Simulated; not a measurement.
# NaF6, PBE: a self-consistent calculation at fixed positions

Program: an electronic-structure code (development build), plane waves with its own PAW datasets. The system is an isolated atom, molecule or cluster in a periodic box.

## Input

Lengths are in Å, energies in eV and positions fractional. Keys for the starting density, mixing and convergence are left out.

```yaml
crystal:
  lattice:
    - [14.234526, 0.0, 0.0]
    - [0.0, 14.739773, 0.0]
    - [0.0, 0.0, 14.53044]
  atoms:
    - { symbol: Na, position: [0.505888027, 0.501580943, 0.496998418] }
    - { symbol: F, position: [0.379713841, 0.452157653, 0.582272957] }
    - { symbol: F, position: [0.568981002, 0.538021623, 0.628019079] }
    - { symbol: F, position: [0.620286159, 0.558487759, 0.413593185] }
    - { symbol: F, position: [0.433149558, 0.459202263, 0.371980921] }
    - { symbol: F, position: [0.431046369, 0.633301907, 0.48805844] }
    - { symbol: F, position: [0.565176947, 0.366698093, 0.50213501] }
kpoints:
  mp_grid: { grid: [1, 1, 1], shift: [0.0, 0.0, 0.0] }
magnetization:
  spin_polarized: false
scf:
  occupations: { method: gaussian, width: 0.0907 }
  lower_state_search: "off"
hamiltonian:
  pseudopotentials: { kind: paw }
  xc: pbe
basis:
  ecutwfc: 420
```

## Result

- Free energy: -6318.0199 eV per cell, -902.5743 eV per atom (its zero depends on the PAW datasets)
- Energy extrapolated to zero smearing: -6317.8650 eV per cell
- Valence electrons: 51
- k-points at the start of the run: 1
- Spin: not polarised

Electrons near each atom are the smooth valence density's integral over a sphere (radii in Å: Na 1.40, F 0.96). The spheres may overlap, only waves up to 11 Å⁻¹ are summed, and the values aren't ionic charges.

| Atom | Electrons |
|---|---|
| Na 1 | 8.58 |
| F 2 | 6.31 |
| F 3 | 6.33 |
| F 4 | 6.33 |
| F 5 | 6.32 |
| F 6 | 6.32 |
| F 7 | 6.33 |

Long-wave Fourier components of the smooth valence density, as its integral over the cell times exp(-iG·r), in electrons:

| h k l | d, Å | Re | Im |
|---|---|---|---|
| 0 1 0 | 14.740 | -44.5 | 0.41 |
| 0 0 1 | 14.530 | -44.1 | -0.75 |
| 1 0 0 | 14.235 | -44.0 | 0.26 |
| 0 1 1 | 10.348 | 38.3 | 0.16 |
| 0 1 -1 | 10.348 | 37.7 | -0.82 |
| 1 1 0 | 10.239 | 38.0 | -0.44 |
| 1 -1 0 | 10.239 | 38.7 | 0.03 |
| 1 0 1 | 10.168 | 38.6 | 0.51 |
| 1 0 -1 | 10.168 | 37.8 | -0.85 |
| 1 1 1 | 8.370 | -33.6 | -0.07 |
| 1 1 -1 | 8.370 | -33.2 | 0.72 |
| 1 -1 1 | 8.370 | -32.8 | -0.59 |
| 1 -1 -1 | 8.370 | -31.9 | 0.49 |
| 0 2 0 | 7.370 | 29.1 | -0.67 |

This state isn't known to be the ground state.
